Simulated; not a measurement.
# S8Er4K2Cu2, LDA: a self-consistent calculation at fixed positions

Program: an electronic-structure code (development build), plane waves with its own PAW datasets. The cell is a known structure type with other elements put in, at an estimated volume. It was generated, and needn't be a real material.

## Input

Lengths are in Å, energies in eV and positions fractional. Keys for the starting density, mixing and convergence are left out.

```yaml
crystal:
  lattice:
    - [3.937416, 0.0, 0.0]
    - [1.968708, -6.655455, 0.0]
    - [0.0, 0.0, -13.633085]
  atoms:
    - { symbol: S, position: [0.26425, 0.4715, 0.38935] }
    - { symbol: S, position: [0.73575, 0.5285, 0.88935] }
    - { symbol: S, position: [0.73575, 0.5285, 0.61065] }
    - { symbol: S, position: [0.26425, 0.4715, 0.11065] }
    - { symbol: Er, position: [0.36578, 0.26844, 0.93685] }
    - { symbol: Er, position: [0.63422, 0.73156, 0.43685] }
    - { symbol: Er, position: [0.63422, 0.73156, 0.06315] }
    - { symbol: Er, position: [0.36578, 0.26844, 0.56315] }
    - { symbol: S, position: [0.0, 0.0, 0.0] }
    - { symbol: S, position: [0.0, 0.0, 0.5] }
    - { symbol: K, position: [0.11015, 0.7797, 0.75] }
    - { symbol: K, position: [0.88985, 0.2203, 0.25] }
    - { symbol: S, position: [0.43252, 0.13496, 0.75] }
    - { symbol: S, position: [0.56748, 0.86504, 0.25] }
    - { symbol: Cu, position: [0.83744, 0.32512, 0.75] }
    - { symbol: Cu, position: [0.16256, 0.67488, 0.25] }
kpoints:
  mp_grid: { grid: [5, 3, 2], shift: [0.0, 0.5, 0.0] }
magnetization:
  spin_polarized: false
scf:
  occupations: { method: fermi_dirac }
  lower_state_search: "off"
hamiltonian:
  pseudopotentials: { kind: paw }
  xc: lda
basis:
  ecutwfc: 420
```

## Result

- Free energy: -70532.8281 eV per cell, -4408.3018 eV per atom (its zero depends on the PAW datasets)
- Energy extrapolated to zero smearing: -70531.7028 eV per cell
- Valence electrons: 192
- k-points at the start of the run: 16
- Spin: not polarised

Electrons near each atom are the smooth valence density's integral over a sphere (radii in Å: S 1.32, Er 1.40, K 1.40, Cu 1.40). The spheres may overlap, only waves up to 11 Å⁻¹ are summed, and the values aren't ionic charges.

| Atom | Electrons |
|---|---|
| S 1 | 5.39 |
| S 2 | 5.39 |
| S 3 | 5.39 |
| S 4 | 5.39 |
| Er 5 | 20.03 |
| Er 6 | 20.03 |
| Er 7 | 20.03 |
| Er 8 | 20.03 |
| S 9 | 5.29 |
| S 10 | 5.29 |
| K 11 | 7.86 |
| K 12 | 7.86 |
| S 13 | 5.40 |
| S 14 | 5.40 |
| Cu 15 | 18.72 |
| Cu 16 | 18.72 |

Long-wave Fourier components of the smooth valence density, as its integral over the cell times exp(-iG·r), in electrons:

| h k l | d, Å | Re | Im |
|---|---|---|---|
| 0 0 2 | 6.816 | 8.15 | 0.00 |
| 0 1 0 | 6.655 | -25.6 | 0.00 |
| 0 1 1 | 5.981 | 51.4 | 0.00 |
| 0 1 -1 | 5.981 | -51.4 | 0.00 |
| 0 1 2 | 4.762 | 6.80 | 0.00 |
| 0 1 -2 | 4.762 | 6.80 | 0.00 |
| 1 0 0 | 3.776 | -18.5 | 0.00 |
| 1 1 0 | 3.776 | -18.5 | 0.00 |
| 0 1 3 | 3.753 | 36.6 | 0.00 |
| 0 1 -3 | 3.753 | -36.6 | 0.00 |
| 1 0 1 | 3.639 | -6.53 | 0.00 |
| 1 0 -1 | 3.639 | 6.53 | 0.00 |
| 1 1 1 | 3.639 | 6.53 | 0.00 |
| 1 1 -1 | 3.639 | -6.53 | 0.00 |

This state isn't known to be the ground state.
